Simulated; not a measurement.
# Tl2, PBE: a self-consistent calculation at fixed positions

Program: an electronic-structure code (development build), plane waves with its own PAW datasets. The system is an isolated atom, molecule or cluster in a periodic box.

## Input

Lengths are in Å, energies in eV and positions fractional. Keys for the starting density, mixing and convergence are left out.

```yaml
crystal:
  lattice:
    - [8.572172, 0.0, 0.0]
    - [0.0, 7.751458, 0.0]
    - [0.0, 0.0, 11.540787]
  atoms:
    - { symbol: Tl, position: [0.723201, 0.805534, 0.278468] }
    - { symbol: Tl, position: [0.953409, 0.746548, 0.974175] }
kpoints:
  mp_grid: { grid: [1, 1, 1], shift: [0.0, 0.0, 0.0] }
magnetization:
  spin_polarized: false
scf:
  occupations: { method: fermi_dirac }
  lower_state_search: "off"
hamiltonian:
  pseudopotentials: { kind: paw }
  xc: pbe
basis:
  ecutwfc: 420
```

## Result

- Free energy: -22885.2160 eV per cell, -11442.6080 eV per atom (its zero depends on the PAW datasets)
- Energy extrapolated to zero smearing: -22885.1014 eV per cell
- Valence electrons: 26
- k-points at the start of the run: 1
- Spin: not polarised

Electrons near each atom are the smooth valence density's integral over a sphere (radii in Å: Tl 1.40). The spheres may overlap, only waves up to 11 Å⁻¹ are summed, and the values aren't ionic charges.

| Atom | Electrons |
|---|---|
| Tl 1 | 11.13 |
| Tl 2 | 11.13 |

Long-wave Fourier components of the smooth valence density, as its integral over the cell times exp(-iG·r), in electrons:

| h k l | d, Å | Re | Im |
|---|---|---|---|
| 0 0 1 | 11.541 | 9.91 | -10.1 |
| 1 0 0 | 8.572 | 9.37 | 15.1 |
| 0 1 0 | 7.752 | 3.74 | 22.6 |
| 1 0 1 | 6.881 | 21.5 | 4.86 |
| 1 0 -1 | 6.881 | 0.56 | -2.29 |
| 0 1 1 | 6.435 | 7.52 | 5.29 |
| 0 1 -1 | 6.435 | -9.37 | 12.8 |
| 0 0 2 | 5.770 | 0.12 | 6.94 |
| 1 1 0 | 5.749 | -13.9 | 12.1 |
| 1 -1 0 | 5.749 | 12.2 | -5.02 |
| 1 1 1 | 5.146 | -1.10 | 18.7 |
| 1 1 -1 | 5.146 | -1.57 | -0.12 |
| 1 -1 1 | 5.146 | 7.73 | -19.0 |
| 1 -1 -1 | 5.146 | -5.35 | -2.28 |

This state isn't known to be the ground state.
